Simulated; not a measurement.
# Ba2BiDyO6, r2SCAN: a self-consistent calculation at fixed positions

Program: an electronic-structure code (development build), plane waves with its own PAW datasets. The cell is strained, with displaced atoms. It was generated, and needn't be a real material.

## Input

Lengths are in Å, energies in eV and positions fractional. Keys for the starting density, mixing and convergence are left out.

```yaml
crystal:
  lattice:
    - [-0.002354, 4.236606, 4.239034]
    - [4.215146, -0.007311, 4.243991]
    - [4.219773, 4.246191, -0.011939]
  atoms:
    - { symbol: Ba, position: [0.306407, 0.298691, 0.211444] }
    - { symbol: Ba, position: [0.794919, 0.766278, 0.744155] }
    - { symbol: Bi, position: [0.009932, 0.99569, 0.977084] }
    - { symbol: Dy, position: [0.457207, 0.524018, 0.573486] }
    - { symbol: O, position: [0.764005, 0.244147, 0.262676] }
    - { symbol: O, position: [0.229068, 0.809021, 0.199057] }
    - { symbol: O, position: [0.231002, 0.825361, 0.73356] }
    - { symbol: O, position: [0.724105, 0.206004, 0.800705] }
    - { symbol: O, position: [0.242154, 0.248603, 0.734498] }
    - { symbol: O, position: [0.750264, 0.749164, 0.257792] }
kpoints:
  mp_grid: { grid: [4, 4, 4], shift: [0.0, 0.0, 0.0] }
magnetization:
  spin_polarized: true
scf:
  occupations: { method: fermi_dirac, width: 0.0306 }
hamiltonian:
  pseudopotentials: { kind: paw }
  xc: r2scan
basis:
  ecutwfc: 500
```

## Result

- Free energy: -38375.7811 eV per cell, -3837.5781 eV per atom (its zero depends on the PAW datasets)
- Energy extrapolated to zero smearing: -38375.7811 eV per cell
- Valence electrons: 91
- k-points at the start of the run: 36
- Spin: collinear
- Total spin moment of the cell: about 5.0 μB

Electrons near each atom are the smooth valence density's integral over a sphere (radii in Å: Ba 1.40, Bi 1.40, Dy 1.40, O 0.95). The spheres may overlap, only waves up to 11 Å⁻¹ are summed, and the values aren't ionic charges. The spin moments are the program's own, from other spheres that don't overlap.

| Atom | Electrons | Spin moment, μB |
|---|---|---|
| Ba 1 | 7.40 | 0.00 |
| Ba 2 | 7.38 | 0.00 |
| Bi 3 | 14.01 | 0.00 |
| Dy 4 | 18.19 | 4.80 |
| O 5 | 5.62 | 0.01 |
| O 6 | 5.79 | 0.00 |
| O 7 | 6.04 | 0.00 |
| O 8 | 5.83 | 0.00 |
| O 9 | 5.77 | 0.01 |
| O 10 | 5.69 | 0.01 |

Long-wave Fourier components of the smooth valence density, as its integral over the cell times exp(-iG·r), in electrons:

| h k l | d, Å | Re | Im |
|---|---|---|---|
| 0 0 1 | 4.902 | -0.49 | 8.69 |
| 0 1 0 | 4.895 | 0.19 | 2.11 |
| 1 0 0 | 4.888 | -3.62 | -4.71 |
| 1 1 1 | 4.884 | -2.22 | 6.22 |
| 1 1 0 | 4.247 | 25.6 | 5.51 |
| 1 0 1 | 4.245 | 25.4 | -0.85 |
| 0 1 1 | 4.219 | 22.6 | -4.32 |
| 0 1 -1 | 3.009 | 18.0 | -0.79 |
| 2 1 1 | 2.997 | 16.5 | -9.54 |
| 1 0 -1 | 2.996 | 13.2 | 5.08 |
| 1 1 2 | 2.993 | 14.0 | -7.36 |
| 1 -1 0 | 2.991 | 18.1 | 0.17 |
| 1 2 1 | 2.991 | 15.8 | -5.28 |
| 1 1 -1 | 2.564 | -0.32 | -5.75 |

This state isn't known to be the ground state. An open f shell has many self-consistent states, and a run often ends in a higher one.
